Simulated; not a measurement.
# Pb2Ag2Br2O2C, r2SCAN: a self-consistent calculation at fixed positions

Program: an electronic-structure code (development build), plane waves with its own PAW datasets. The cell is a crystal's, with a point defect. It was generated, and needn't be a real material.

## Input

Lengths are in Å, energies in eV and positions fractional. Keys for the starting density, mixing and convergence are left out.

```yaml
crystal:
  lattice:
    - [4.088679, 0.081148, -0.010523]
    - [0.081148, 4.121608, 0.080257]
    - [-0.029261, 0.223172, 11.499046]
  atoms:
    - { symbol: Pb, position: [0.281873, 0.261926, 0.899064] }
    - { symbol: Pb, position: [0.769882, 0.741151, 0.107481] }
    - { symbol: Ag, position: [0.267054, 0.198341, 0.363112] }
    - { symbol: Ag, position: [0.693551, 0.787925, 0.664419] }
    - { symbol: Br, position: [0.242371, 0.25466, 0.616805] }
    - { symbol: Br, position: [0.734821, 0.735118, 0.398116] }
    - { symbol: O, position: [0.821759, 0.254708, 0.981311] }
    - { symbol: O, position: [0.236207, 0.734575, 0.015251] }
    - { symbol: C, position: [0.633195, 0.660224, 0.897622] }
kpoints:
  mp_grid: { grid: [5, 5, 2], shift: [0.5, 0.0, 0.0] }
magnetization:
  spin_polarized: false
scf:
  occupations: { method: gaussian, width: 0.0784 }
  lower_state_search: "off"
hamiltonian:
  pseudopotentials: { kind: paw }
  xc: r2scan
basis:
  ecutwfc: 500
```

## Result

- Free energy: -46017.0486 eV per cell, -5113.0054 eV per atom (its zero depends on the PAW datasets)
- Energy extrapolated to zero smearing: -46017.0461 eV per cell
- Valence electrons: 96
- k-points at the start of the run: 26
- Spin: not polarised

Electrons near each atom are the smooth valence density's integral over a sphere (radii in Å: Pb 1.40, Ag 1.40, Br 1.40, O 0.95, C 1.06). The spheres may overlap, only waves up to 11 Å⁻¹ are summed, and the values aren't ionic charges.

| Atom | Electrons |
|---|---|
| Pb 1 | 12.10 |
| Pb 2 | 11.95 |
| Ag 3 | 17.83 |
| Ag 4 | 17.84 |
| Br 5 | 6.10 |
| Br 6 | 6.09 |
| O 7 | 5.63 |
| O 8 | 5.61 |
| C 9 | 3.28 |

Long-wave Fourier components of the smooth valence density, as its integral over the cell times exp(-iG·r), in electrons:

| h k l | d, Å | Re | Im |
|---|---|---|---|
| 0 0 1 | 11.492 | 4.21 | 4.39 |
| 0 0 2 | 5.746 | 9.48 | 4.95 |
| 0 1 0 | 4.117 | 4.44 | 2.98 |
| 1 0 0 | 4.086 | -7.06 | 0.97 |
| 0 1 1 | 3.925 | -13.7 | 1.97 |
| 1 0 -1 | 3.858 | 13.1 | 8.86 |
| 1 0 1 | 3.842 | -4.38 | -2.30 |
| 0 0 3 | 3.831 | 32.3 | -4.31 |
| 0 1 -1 | 3.829 | -0.57 | 4.60 |
| 0 1 2 | 3.410 | 30.4 | -3.88 |
| 1 0 -2 | 3.340 | -25.7 | -2.47 |
| 1 0 2 | 3.320 | 34.0 | -5.60 |
| 0 1 -2 | 3.286 | -36.8 | -3.79 |
| 1 1 0 | 2.959 | -37.0 | -5.56 |

This state isn't known to be the ground state.
